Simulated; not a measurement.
# HgCu2I4, PBE: a self-consistent calculation at fixed positions

Program: an electronic-structure code (development build), plane waves with its own PAW datasets. The cell is disordered. It was generated, and needn't be a real material.

## Input

Lengths are in Å, energies in eV and positions fractional. Keys for the starting density, mixing and convergence are left out.

```yaml
crystal:
  lattice:
    - [5.384738, -0.234828, 0.478502]
    - [-0.510423, 5.852991, -0.288789]
    - [-0.144128, -1.119818, 7.383624]
  atoms:
    - { symbol: Hg, position: [0.487366, 0.172, 0.907484] }
    - { symbol: Cu, position: [0.858168, 0.487024, 0.193027] }
    - { symbol: Cu, position: [0.406559, 0.759042, 0.149542] }
    - { symbol: I, position: [0.945224, 0.913282, 0.97738] }
    - { symbol: I, position: [0.774757, 0.191027, 0.527415] }
    - { symbol: I, position: [0.310694, 0.291884, 0.329113] }
    - { symbol: I, position: [0.153557, 0.811839, 0.553299] }
kpoints:
  mp_grid: { grid: [4, 3, 3], shift: [0.0, 0.0, 0.5] }
magnetization:
  spin_polarized: false
scf:
  occupations: { method: fermi_dirac }
  lower_state_search: "off"
hamiltonian:
  pseudopotentials: { kind: paw }
  xc: pbe
basis:
  ecutwfc: 420
```

## Result

- Free energy: -57111.7954 eV per cell, -8158.8279 eV per atom (its zero depends on the PAW datasets)
- Energy extrapolated to zero smearing: -57111.7179 eV per cell
- Valence electrons: 126
- k-points at the start of the run: 19
- Spin: not polarised

Electrons near each atom are the smooth valence density's integral over a sphere (radii in Å: Hg 1.40, Cu 1.40, I 1.40). The spheres may overlap, only waves up to 11 Å⁻¹ are summed, and the values aren't ionic charges.

| Atom | Electrons |
|---|---|
| Hg 1 | 18.48 |
| Cu 2 | 17.91 |
| Cu 3 | 17.91 |
| I 4 | 15.00 |
| I 5 | 14.99 |
| I 6 | 14.98 |
| I 7 | 15.03 |

Long-wave Fourier components of the smooth valence density, as the integral over the cell of the density times exp(-iG·r), in electrons:

| h k l | d, Å | Re | Im |
|---|---|---|---|
| 0 0 1 | 7.315 | 10.4 | -24.9 |
| 0 1 0 | 5.725 | 11.1 | -5.76 |
| 1 0 0 | 5.356 | -2.17 | -3.43 |
| 0 1 -1 | 4.987 | -1.13 | -15.5 |
| 1 0 1 | 4.428 | -16.8 | 7.11 |
| 1 0 -1 | 4.222 | -7.61 | 4.01 |
| 1 -1 0 | 4.173 | -20.1 | -21.2 |
| 0 1 1 | 4.146 | 10.0 | 35.6 |
| 1 -1 1 | 3.935 | 16.8 | -4.25 |
| 1 1 0 | 3.693 | 12.3 | 6.91 |
| 0 0 2 | 3.658 | 14.2 | -10.3 |
| 1 1 -1 | 3.418 | 10.9 | -13.7 |
| 0 1 -2 | 3.385 | -3.41 | -10.1 |
| 1 -1 -1 | 3.378 | -0.60 | -7.90 |

This state isn't known to be the ground state.
